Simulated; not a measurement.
# ZnMg3Tl4, PBE: a self-consistent calculation at fixed positions

Program: an electronic-structure code (development build), plane waves with its own PAW datasets. The cell is a crystal's, with a point defect. It was generated, and needn't be a real material.

## Input

Lengths are in Å, energies in eV and positions fractional. Keys for the starting density, mixing and convergence are left out.

```yaml
crystal:
  lattice:
    - [7.225668, 3.570735, 0.003884]
    - [-0.024452, 7.190374, 0.009524]
    - [-0.000439, 0.004762, 3.60358]
  atoms:
    - { symbol: Zn, position: [0.011499, 0.980556, 0.073412] }
    - { symbol: Mg, position: [0.989709, 0.492213, 0.058257] }
    - { symbol: Mg, position: [0.497454, 0.277356, 0.013456] }
    - { symbol: Mg, position: [0.501594, 0.719049, 0.880752] }
    - { symbol: Tl, position: [0.240189, 0.118808, 0.471365] }
    - { symbol: Tl, position: [0.246772, 0.667097, 0.491318] }
    - { symbol: Tl, position: [0.739701, 0.355376, 0.524473] }
    - { symbol: Tl, position: [0.730018, 0.918249, 0.442237] }
kpoints:
  mp_grid: { grid: [3, 3, 5], shift: [0.5, 0.0, 0.5] }
magnetization:
  spin_polarized: false
scf:
  occupations: { method: fermi_dirac, width: 0.0418 }
  lower_state_search: "off"
hamiltonian:
  pseudopotentials: { kind: paw }
  xc: pbe
basis:
  ecutwfc: 420
```

## Result

- Free energy: -54865.9707 eV per cell, -6858.2463 eV per atom (its zero depends on the PAW datasets)
- Energy extrapolated to zero smearing: -54865.9567 eV per cell
- Valence electrons: 94
- k-points at the start of the run: 23
- Spin: not polarised

Electrons near each atom are the smooth valence density's integral over a sphere (radii in Å: Zn 1.40, Mg 1.40, Tl 1.40). The spheres may overlap, only waves up to 11 Å⁻¹ are summed, and the values aren't ionic charges.

| Atom | Electrons |
|---|---|
| Zn 1 | 11.11 |
| Mg 2 | 8.75 |
| Mg 3 | 8.90 |
| Mg 4 | 8.93 |
| Tl 5 | 11.33 |
| Tl 6 | 11.43 |
| Tl 7 | 11.41 |
| Tl 8 | 11.34 |

Long-wave Fourier components of the smooth valence density, as its integral over the cell times exp(-iG·r), in electrons:

| h k l | d, Å | Re | Im |
|---|---|---|---|
| 1 0 0 | 7.238 | 0.66 | -0.35 |
| 0 1 0 | 6.457 | 4.06 | -0.36 |
| 1 1 0 | 6.422 | 10.1 | -0.65 |
| 1 -1 0 | 4.019 | -0.01 | -1.57 |
| 2 1 0 | 3.994 | -5.03 | -2.50 |
| 2 0 0 | 3.619 | -0.66 | -4.74 |
| 0 0 1 | 3.604 | -3.68 | -5.87 |
| 1 2 0 | 3.595 | 0.18 | 6.88 |
| 0 2 0 | 3.228 | 0.99 | 2.27 |
| 1 0 -1 | 3.226 | 3.21 | 11.0 |
| 1 0 1 | 3.226 | 2.37 | -10.4 |
| 2 2 0 | 3.211 | 4.67 | 1.93 |
| 0 1 1 | 3.150 | -7.87 | -6.22 |
| 1 1 1 | 3.146 | 6.86 | 4.41 |

This state isn't known to be the ground state.
